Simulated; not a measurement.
# Bi2Pd2Hf2, r2SCAN: a self-consistent calculation at fixed positions

Program: an electronic-structure code (development build), plane waves with its own PAW datasets. The cell is a known structure type with other elements put in, at an estimated volume. It was generated, and needn't be a real material.

## Input

Lengths are in Å, energies in eV and positions fractional. Keys for the starting density, mixing and convergence are left out.

```yaml
crystal:
  lattice:
    - [3.94692097, 0.0, 0.0]
    - [0.0, 3.94692097, 0.0]
    - [0.0, 0.0, 7.47784197]
  atoms:
    - { symbol: Bi, position: [0.0, 0.5, 0.171] }
    - { symbol: Bi, position: [0.5, 0.0, 0.829] }
    - { symbol: Pd, position: [0.0, 0.0, 0.0] }
    - { symbol: Pd, position: [0.5, 0.5, 0.0] }
    - { symbol: Hf, position: [0.0, 0.5, 0.65] }
    - { symbol: Hf, position: [0.5, 0.0, 0.35] }
kpoints:
  mp_grid: { grid: [5, 5, 3], shift: [0.0, 0.0, 0.5] }
magnetization:
  spin_polarized: false
scf:
  occupations: { method: fermi_dirac, width: 0.1006 }
  lower_state_search: "off"
hamiltonian:
  pseudopotentials: { kind: paw }
  xc: r2scan
basis:
  ecutwfc: 500
```

## Result

- Free energy: -70253.2266 eV per cell, -11708.8711 eV per atom (its zero depends on the PAW datasets)
- Energy extrapolated to zero smearing: -70253.1860 eV per cell
- Valence electrons: 118
- k-points at the start of the run: 12
- Spin: not polarised

Electrons near each atom are the smooth valence density's integral over a sphere (radii in Å: Bi 1.40, Pd 1.40, Hf 1.40). The spheres may overlap, only waves up to 11 Å⁻¹ are summed, and the values aren't ionic charges.

| Atom | Electrons |
|---|---|
| Bi 1 | 13.72 |
| Bi 2 | 13.72 |
| Pd 3 | 18.44 |
| Pd 4 | 18.44 |
| Hf 5 | 23.72 |
| Hf 6 | 23.72 |

Long-wave Fourier components of the smooth valence density, as its integral over the cell times exp(-iG·r), in electrons:

| h k l | d, Å | Re | Im |
|---|---|---|---|
| 0 0 1 | 7.478 | 17.7 | 0.00 |
| 0 0 2 | 3.739 | 4.39 | 0.00 |
| 0 1 1 | 3.490 | 0.00 | -14.5 |
| 0 1 -1 | 3.490 | 0.00 | 14.5 |
| 1 0 1 | 3.490 | 0.00 | 14.5 |
| 1 0 -1 | 3.490 | 0.00 | -14.5 |
| 1 1 0 | 2.791 | -25.2 | 0.00 |
| 1 -1 0 | 2.791 | -25.2 | 0.00 |
| 0 1 2 | 2.714 | 0.00 | 42.4 |
| 0 1 -2 | 2.714 | 0.00 | -42.4 |
| 1 0 2 | 2.714 | 0.00 | -42.4 |
| 1 0 -2 | 2.714 | 0.00 | 42.4 |
| 1 1 1 | 2.615 | 32.7 | 0.00 |
| 1 1 -1 | 2.615 | 32.7 | 0.00 |

This state isn't known to be the ground state.
